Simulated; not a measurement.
# I2O4Sr2Mg2, HSE06: a self-consistent calculation at fixed positions

Program: an electronic-structure code (development build), plane waves with its own PAW datasets. The cell is a known structure type with other elements put in, then strained and with its atoms displaced. It was generated, and needn't be a real material.

## Input

Lengths are in Å, energies in eV and positions fractional. Keys for the starting density, mixing and convergence are left out.

```yaml
crystal:
  lattice:
    - [5.423682, 0.02032, -0.085415]
    - [2.688424, -6.75384, -0.201602]
    - [0.083437, -0.134689, -5.567656]
  atoms:
    - { symbol: I, position: [0.749123, 0.502745, 0.751549] }
    - { symbol: I, position: [0.267368, 0.478718, 0.253683] }
    - { symbol: O, position: [0.243276, 0.01123, 0.004969] }
    - { symbol: O, position: [0.739932, 0.001076, 0.49543] }
    - { symbol: O, position: [0.743655, 0.000803, 0.995118] }
    - { symbol: O, position: [0.25558, 0.998153, 0.487348] }
    - { symbol: Sr, position: [0.404853, 0.196674, 0.756013] }
    - { symbol: Sr, position: [0.577872, 0.814677, 0.243302] }
    - { symbol: Mg, position: [0.067001, 0.855716, 0.763499] }
    - { symbol: Mg, position: [0.918457, 0.162246, 0.242717] }
kpoints:
  mp_grid: { grid: [2, 2, 2], shift: [0, 0, 0] }
magnetization:
  spin_polarized: false
scf:
  occupations: { method: methfessel_paxton, width: 0.0114 }
hamiltonian:
  pseudopotentials: { kind: paw }
  xc: hse06
basis:
  ecutwfc: 420
```

## Result

The hybrid ran on the mesh above. Its free energy and density were then corrected to a 4×3×3 mesh, by adding the change that a PBE run showed between the two meshes.

- Free energy: -28251.2947 eV per cell, -2825.1295 eV per atom (its zero depends on the PAW datasets)
- Valence electrons: 98
- k-points at the start of the run: 8
- Spin: not polarised

Electrons near each atom are the smooth valence density's integral over a sphere (radii in Å: I 1.40, O 0.95, Sr 1.40, Mg 1.40). The spheres may overlap, only waves up to 11 Å⁻¹ are summed, and the values aren't ionic charges.

| Atom | Electrons |
|---|---|
| I 1 | 15.17 |
| I 2 | 15.17 |
| O 3 | 5.60 |
| O 4 | 5.56 |
| O 5 | 5.59 |
| O 6 | 5.57 |
| Sr 7 | 8.26 |
| Sr 8 | 8.31 |
| Mg 9 | 8.87 |
| Mg 10 | 8.86 |

Long-wave Fourier components of the smooth valence density, as its integral over the cell times exp(-iG·r), in electrons:

| h k l | d, Å | Re | Im |
|---|---|---|---|
| 0 1 0 | 6.758 | 9.38 | -2.98 |
| 0 0 1 | 5.561 | 1.47 | -0.65 |
| 1 0 0 | 5.046 | 0.46 | 0.10 |
| 1 1 0 | 5.018 | 1.99 | -0.38 |
| 0 1 1 | 4.399 | -1.75 | -0.57 |
| 0 1 -1 | 4.197 | 3.72 | 0.24 |
| 1 1 1 | 3.814 | 9.80 | -0.22 |
| 1 0 1 | 3.758 | -10.7 | 2.17 |
| 1 0 -1 | 3.717 | 12.7 | -1.58 |
| 1 1 -1 | 3.642 | -8.33 | -0.38 |
| 1 -1 0 | 3.479 | 7.01 | 0.09 |
| 1 2 0 | 3.451 | 6.16 | -0.03 |
| 0 2 0 | 3.379 | 28.6 | 3.04 |
| 1 2 1 | 3.009 | -43.8 | 0.40 |

This state isn't known to be the ground state.
